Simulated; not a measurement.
# Au3Ce3In3, PBE: a self-consistent calculation at fixed positions

Program: an electronic-structure code (development build), plane waves with its own PAW datasets. The cell is a known structure type with other elements put in, then strained and with its atoms displaced. It was generated, and needn't be a real material.

## Input

Lengths are in Å, energies in eV and positions fractional. Keys for the starting density, mixing and convergence are left out.

```yaml
crystal:
  lattice:
    - [7.710317, -0.077521, -0.025965]
    - [-3.922293, 6.634875, -0.073719]
    - [-0.014146, -0.054543, 4.207793]
  atoms:
    - { symbol: Au, position: [0.323776, 0.658513, 0.998306] }
    - { symbol: Au, position: [0.667109, 0.331619, 0.014683] }
    - { symbol: Au, position: [0.006318, 0.003641, 0.493583] }
    - { symbol: Ce, position: [0.577105, 0.999051, 0.510638] }
    - { symbol: Ce, position: [0.421984, 0.414916, 0.51223] }
    - { symbol: Ce, position: [0.018696, 0.587462, 0.50108] }
    - { symbol: In, position: [0.235887, 0.99415, 0.008647] }
    - { symbol: In, position: [0.755157, 0.757987, 0.99846] }
    - { symbol: In, position: [0.001409, 0.245954, 0.994654] }
kpoints:
  mp_grid: { grid: [3, 3, 4], shift: [0.5, 0.0, 0.0] }
magnetization:
  spin_polarized: false
scf:
  occupations: { method: fermi_dirac }
  lower_state_search: "off"
hamiltonian:
  pseudopotentials: { kind: paw }
  xc: pbe
basis:
  ecutwfc: 420
```

## Result

- Free energy: -75973.9288 eV per cell, -8441.5476 eV per atom (its zero depends on the PAW datasets)
- Energy extrapolated to zero smearing: -75973.5476 eV per cell
- Valence electrons: 132
- k-points at the start of the run: 19
- Spin: not polarised

Electrons near each atom are the smooth valence density's integral over a sphere (radii in Å: Au 1.40, Ce 1.40, In 1.40). The spheres may overlap, only waves up to 11 Å⁻¹ are summed, and the values aren't ionic charges.

| Atom | Electrons |
|---|---|
| Au 1 | 17.97 |
| Au 2 | 17.92 |
| Au 3 | 17.99 |
| Ce 4 | 9.32 |
| Ce 5 | 9.32 |
| Ce 6 | 9.34 |
| In 7 | 11.59 |
| In 8 | 11.55 |
| In 9 | 11.58 |

Long-wave Fourier components of the smooth valence density, as its integral over the cell times exp(-iG·r), in electrons:

| h k l | d, Å | Re | Im |
|---|---|---|---|
| 1 -1 0 | 6.715 | 4.45 | 0.04 |
| 1 0 0 | 6.597 | 6.28 | -2.37 |
| 0 1 0 | 6.593 | 4.81 | -0.35 |
| 0 0 1 | 4.207 | 22.2 | -0.82 |
| 2 -1 0 | 3.854 | 25.2 | 6.81 |
| 1 -2 0 | 3.852 | 26.3 | -6.58 |
| 1 1 0 | 3.785 | 26.6 | -4.22 |
| 0 1 -1 | 3.589 | -13.0 | 0.62 |
| 1 0 -1 | 3.578 | -12.4 | 1.28 |
| 1 -1 1 | 3.576 | -15.1 | 0.58 |
| 1 -1 -1 | 3.554 | -10.8 | 0.25 |
| 1 0 1 | 3.516 | -11.0 | 0.36 |
| 0 1 1 | 3.505 | -14.4 | -0.39 |
| 2 -2 0 | 3.357 | 4.14 | -1.24 |

This state isn't known to be the ground state.
